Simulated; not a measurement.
# InPd2Cd, a composed functional: a self-consistent calculation at fixed positions

Program: an electronic-structure code (development build), plane waves with its own PAW datasets. The cell is a known structure type with other elements put in, then strained and with its atoms displaced. It was generated, and needn't be a real material.

## Input

Lengths are in Å, energies in eV and positions fractional. Keys for the starting density, mixing and convergence are left out.

```yaml
crystal:
  lattice:
    - [0.020417, 3.37445, 3.280233]
    - [3.303813, -0.001508, 3.302158]
    - [3.324926, 3.417488, -0.022621]
  atoms:
    - { symbol: In, position: [0.993287, 0.051194, 0.027432] }
    - { symbol: Pd, position: [0.234699, 0.286715, 0.253183] }
    - { symbol: Pd, position: [0.758918, 0.732988, 0.761338] }
    - { symbol: Cd, position: [0.449938, 0.540748, 0.475458] }
kpoints:
  mp_grid: { grid: [3, 3, 3], shift: [0, 0, 0] }
magnetization:
  spin_polarized: false
scf:
  occupations: { method: fermi_dirac }
hamiltonian:
  pseudopotentials: { kind: paw }
  xc:
    exchange: pbe
    correlation: pbe
    exx: [{ coeff: 0.208, omega: 0.958 }, { coeff: 0.047 }]
basis:
  ecutwfc: 420
```

## Result

The hybrid ran on the mesh above. Its free energy and density were then corrected to a 5×5×5 mesh, by adding the change that a PBE run showed between the two meshes.

- Free energy: -27809.2660 eV per cell, -6952.3165 eV per atom (its zero depends on the PAW datasets)
- Valence electrons: 69
- k-points at the start of the run: 14
- Spin: not polarised

Electrons near each atom are the smooth valence density's integral over a sphere (radii in Å: In 1.40, Pd 1.40, Cd 1.40). The spheres may overlap, only waves up to 11 Å⁻¹ are summed, and the values aren't ionic charges.

| Atom | Electrons |
|---|---|
| In 1 | 11.48 |
| Pd 2 | 17.27 |
| Pd 3 | 17.29 |
| Cd 4 | 18.82 |

Long-wave Fourier components of the smooth valence density, as its integral over the cell times exp(-iG·r), in electrons:

| h k l | d, Å | Re | Im |
|---|---|---|---|
| 0 0 1 | 3.882 | -5.64 | -3.98 |
| 0 1 0 | 3.850 | -11.0 | 1.33 |
| 1 1 1 | 3.848 | -5.12 | -7.38 |
| 1 0 0 | 3.817 | -3.54 | -4.35 |
| 1 0 1 | 3.396 | -4.22 | 6.16 |
| 0 1 1 | 3.304 | -3.31 | -2.69 |
| 1 1 0 | 3.302 | -2.87 | -0.38 |
| 0 1 -1 | 2.384 | 34.4 | -5.63 |
| 1 1 2 | 2.383 | 33.7 | -1.95 |
| 1 -1 0 | 2.354 | 32.6 | 9.50 |
| 2 1 1 | 2.352 | 33.2 | 1.97 |
| 1 0 -1 | 2.336 | 34.7 | 4.18 |
| 1 2 1 | 2.336 | 32.6 | -7.16 |
| 1 0 2 | 2.052 | -5.02 | -6.91 |

This state isn't known to be the ground state.
